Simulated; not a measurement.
# RhHo, r2SCAN: a self-consistent calculation at fixed positions

Program: an electronic-structure code (development build), plane waves with its own PAW datasets. The cell matches entry 1523385 of the Crystallography Open Database, at 1.047 times its volume per atom.

## Input

Lengths are in Å, energies in eV and positions fractional. Keys for the starting density, mixing and convergence are left out.

```yaml
crystal:
  lattice:
    - [3.4288296, 0.0, 0.0]
    - [0.0, 3.4288296, 0.0]
    - [0.0, 0.0, 3.4288296]
  atoms:
    - { symbol: Rh, position: [0.5, 0.5, 0.5] }
    - { symbol: Ho, position: [0.0, 0.0, 0.0] }
kpoints:
  mp_grid: { grid: [5, 5, 5], shift: [0.5, 0.5, 0.5] }
magnetization:
  spin_polarized: false
scf:
  occupations: { method: fermi_dirac }
  lower_state_search: standard
hamiltonian:
  pseudopotentials: { kind: paw }
  xc: r2scan
basis:
  ecutwfc: 500
```

## Result

- Free energy: -17744.6105 eV per cell, -8872.3052 eV per atom (its zero depends on the PAW datasets)
- Energy extrapolated to zero smearing: -17744.4181 eV per cell
- Valence electrons: 38
- k-points at the start of the run: 63 (the crystal's symmetry wasn't imposed)
- Spin: not polarised

Electrons near each atom are the smooth valence density's integral over a sphere (radii in Å: Rh 1.40, Ho 1.40). The spheres may overlap, only waves up to 11 Å⁻¹ are summed, and the values aren't ionic charges.

| Atom | Electrons |
|---|---|
| Rh 1 | 16.22 |
| Ho 2 | 19.02 |

Long-wave Fourier components of the smooth valence density, as its integral over the cell times exp(-iG·r), in electrons:

| h k l | d, Å | Re | Im |
|---|---|---|---|
| 0 0 1 | 3.429 | 2.81 | 0.00 |
| 0 1 0 | 3.429 | 2.81 | 0.00 |
| 1 0 0 | 3.429 | 2.81 | 0.00 |
| 0 1 1 | 2.425 | 20.1 | 0.00 |
| 0 1 -1 | 2.425 | 20.1 | 0.00 |
| 1 0 1 | 2.425 | 20.1 | 0.00 |
| 1 0 -1 | 2.425 | 20.1 | 0.00 |
| 1 1 0 | 2.425 | 20.1 | 0.00 |
| 1 -1 0 | 2.425 | 20.1 | 0.00 |
| 1 1 1 | 1.980 | 2.77 | 0.00 |
| 1 1 -1 | 1.980 | 2.77 | 0.00 |
| 1 -1 1 | 1.980 | 2.77 | 0.00 |
| 1 -1 -1 | 1.980 | 2.77 | 0.00 |
| 0 0 2 | 1.714 | 12.6 | 0.00 |

This state isn't known to be the ground state.
